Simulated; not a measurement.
# Ca4Ga4Pt4, PBE: a self-consistent calculation at fixed positions

Program: an electronic-structure code (development build), plane waves with its own PAW datasets. The cell is strained, with displaced atoms. It was generated, and needn't be a real material.

## Input

Lengths are in Å, energies in eV and positions fractional. Keys for the starting density, mixing and convergence are left out.

```yaml
crystal:
  lattice:
    - [7.343043, -0.000778, 0.010884]
    - [-0.00048, 4.499938, 0.001026]
    - [0.011507, 0.001759, 7.74395]
  atoms:
    - { symbol: Ca, position: [0.995343, 0.242705, 0.656622] }
    - { symbol: Ca, position: [0.47719, 0.787691, 0.226038] }
    - { symbol: Ca, position: [0.524979, 0.274024, 0.807691] }
    - { symbol: Ca, position: [0.949316, 0.768421, 0.317415] }
    - { symbol: Ga, position: [0.162664, 0.257189, 0.072441] }
    - { symbol: Ga, position: [0.330278, 0.793186, 0.605045] }
    - { symbol: Ga, position: [0.663013, 0.334433, 0.405206] }
    - { symbol: Ga, position: [0.839909, 0.751794, 0.926145] }
    - { symbol: Pt, position: [0.297221, 0.202046, 0.378146] }
    - { symbol: Pt, position: [0.192939, 0.729166, 0.897751] }
    - { symbol: Pt, position: [0.813376, 0.246374, 0.071951] }
    - { symbol: Pt, position: [0.739428, 0.731956, 0.630506] }
kpoints:
  mp_grid: { grid: [3, 4, 3], shift: [0.5, 0.5, 0.5] }
magnetization:
  spin_polarized: false
scf:
  occupations: { method: fermi_dirac }
  lower_state_search: "off"
hamiltonian:
  pseudopotentials: { kind: paw }
  xc: pbe
basis:
  ecutwfc: 420
```

## Result

- Free energy: -72500.8965 eV per cell, -6041.7414 eV per atom (its zero depends on the PAW datasets)
- Energy extrapolated to zero smearing: -72500.7899 eV per cell
- Valence electrons: 164
- k-points at the start of the run: 18
- Spin: not polarised

Electrons near each atom are the smooth valence density's integral over a sphere (radii in Å: Ca 1.40, Ga 1.40, Pt 1.40). The spheres may overlap, only waves up to 11 Å⁻¹ are summed, and the values aren't ionic charges.

| Atom | Electrons |
|---|---|
| Ca 1 | 8.49 |
| Ca 2 | 8.58 |
| Ca 3 | 8.46 |
| Ca 4 | 8.49 |
| Ga 5 | 12.10 |
| Ga 6 | 12.02 |
| Ga 7 | 12.03 |
| Ga 8 | 12.32 |
| Pt 9 | 17.03 |
| Pt 10 | 17.01 |
| Pt 11 | 17.04 |
| Pt 12 | 17.06 |

Long-wave Fourier components of the smooth valence density, as the integral over the cell of the density times exp(-iG·r), in electrons:

| h k l | d, Å | Re | Im |
|---|---|---|---|
| 0 0 1 | 7.744 | 2.96 | 2.88 |
| 1 0 0 | 7.343 | 6.67 | 3.24 |
| 1 0 1 | 5.336 | 18.3 | 3.42 |
| 1 0 -1 | 5.321 | 25.8 | -3.11 |
| 0 1 0 | 4.500 | -0.03 | 1.39 |
| 0 1 1 | 3.892 | -29.4 | -5.36 |
| 0 1 -1 | 3.890 | 25.9 | 1.01 |
| 0 0 2 | 3.872 | 11.5 | 3.35 |
| 1 -1 0 | 3.837 | 1.98 | -11.8 |
| 1 1 0 | 3.836 | -1.69 | -7.86 |
| 2 0 0 | 3.671 | -36.6 | 10.1 |
| 1 1 1 | 3.440 | 3.22 | 14.0 |
| 1 -1 1 | 3.440 | -11.5 | 7.43 |
| 1 -1 -1 | 3.437 | -9.84 | 14.3 |

This state isn't known to be the ground state.
